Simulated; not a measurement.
# Ca2Pd2O6, a composed functional: a self-consistent calculation at fixed positions

Program: an electronic-structure code (development build), plane waves with its own PAW datasets. The cell is a known structure type with other elements put in, then strained and with its atoms displaced. It was generated, and needn't be a real material.

## Input

Lengths are in Å, energies in eV and positions fractional. Keys for the starting density, mixing and convergence are left out.

```yaml
crystal:
  lattice:
    - [3.095876, -0.070899, -0.023227]
    - [1.660428, -4.868014, 0.061595]
    - [0.054616, 0.108495, -7.044425]
  atoms:
    - { symbol: Ca, position: [0.261681, 0.508158, 0.758372] }
    - { symbol: Ca, position: [0.757204, 0.491086, 0.245659] }
    - { symbol: Pd, position: [0.03203, 0.009992, 0.005768] }
    - { symbol: Pd, position: [0.982552, 0.007134, 0.512552] }
    - { symbol: O, position: [0.914772, 0.147775, 0.760065] }
    - { symbol: O, position: [0.099852, 0.846193, 0.251012] }
    - { symbol: O, position: [0.630733, 0.751113, 0.956638] }
    - { symbol: O, position: [0.384237, 0.253999, 0.45621] }
    - { symbol: O, position: [0.350682, 0.244332, 0.049956] }
    - { symbol: O, position: [0.644053, 0.740657, 0.548211] }
kpoints:
  mp_grid: { grid: [4, 2, 2], shift: [0, 0, 0] }
magnetization:
  spin_polarized: false
scf:
  occupations: { method: gaussian, width: 0.0357 }
hamiltonian:
  pseudopotentials: { kind: paw }
  xc:
    exchange: pbe
    correlation: pbe
    exx: { coeff: 0.431, omega: 0.132 }
basis:
  ecutwfc: 420
```

## Result

The hybrid ran on the mesh above. Its free energy and density were then corrected to a 6×4×3 mesh, by adding the change that a PBE run showed between the two meshes.

- Free energy: -20991.4459 eV per cell, -2099.1446 eV per atom (its zero depends on the PAW datasets)
- Valence electrons: 92
- k-points at the start of the run: 12
- Spin: not polarised

Electrons near each atom are the smooth valence density's integral over a sphere (radii in Å: Ca 1.40, Pd 1.40, O 0.95). The spheres may overlap, only waves up to 11 Å⁻¹ are summed, and the values aren't ionic charges.

| Atom | Electrons |
|---|---|
| Ca 1 | 8.67 |
| Ca 2 | 8.70 |
| Pd 3 | 18.45 |
| Pd 4 | 18.12 |
| O 5 | 5.91 |
| O 6 | 5.81 |
| O 7 | 5.78 |
| O 8 | 5.75 |
| O 9 | 5.84 |
| O 10 | 5.71 |

Long-wave Fourier components of the smooth valence density, as its integral over the cell times exp(-iG·r), in electrons:

| h k l | d, Å | Re | Im |
|---|---|---|---|
| 0 0 1 | 7.041 | 1.02 | 0.58 |
| 0 1 0 | 4.827 | 20.4 | -1.47 |
| 0 1 -1 | 4.040 | -1.56 | -1.04 |
| 0 1 1 | 3.925 | 2.08 | 0.20 |
| 0 0 2 | 3.521 | 18.8 | -2.46 |
| 1 1 0 | 2.986 | 17.9 | -2.55 |
| 1 0 0 | 2.907 | 17.4 | -1.11 |
| 0 1 -2 | 2.888 | 27.2 | 1.20 |
| 0 1 2 | 2.803 | 26.8 | -3.52 |
| 1 1 1 | 2.755 | -5.04 | -3.34 |
| 1 1 -1 | 2.743 | 3.50 | -5.36 |
| 1 0 1 | 2.710 | 2.30 | -3.80 |
| 1 0 -1 | 2.664 | -1.35 | -3.97 |
| 0 2 0 | 2.413 | 9.92 | -2.53 |

This state isn't known to be the ground state.
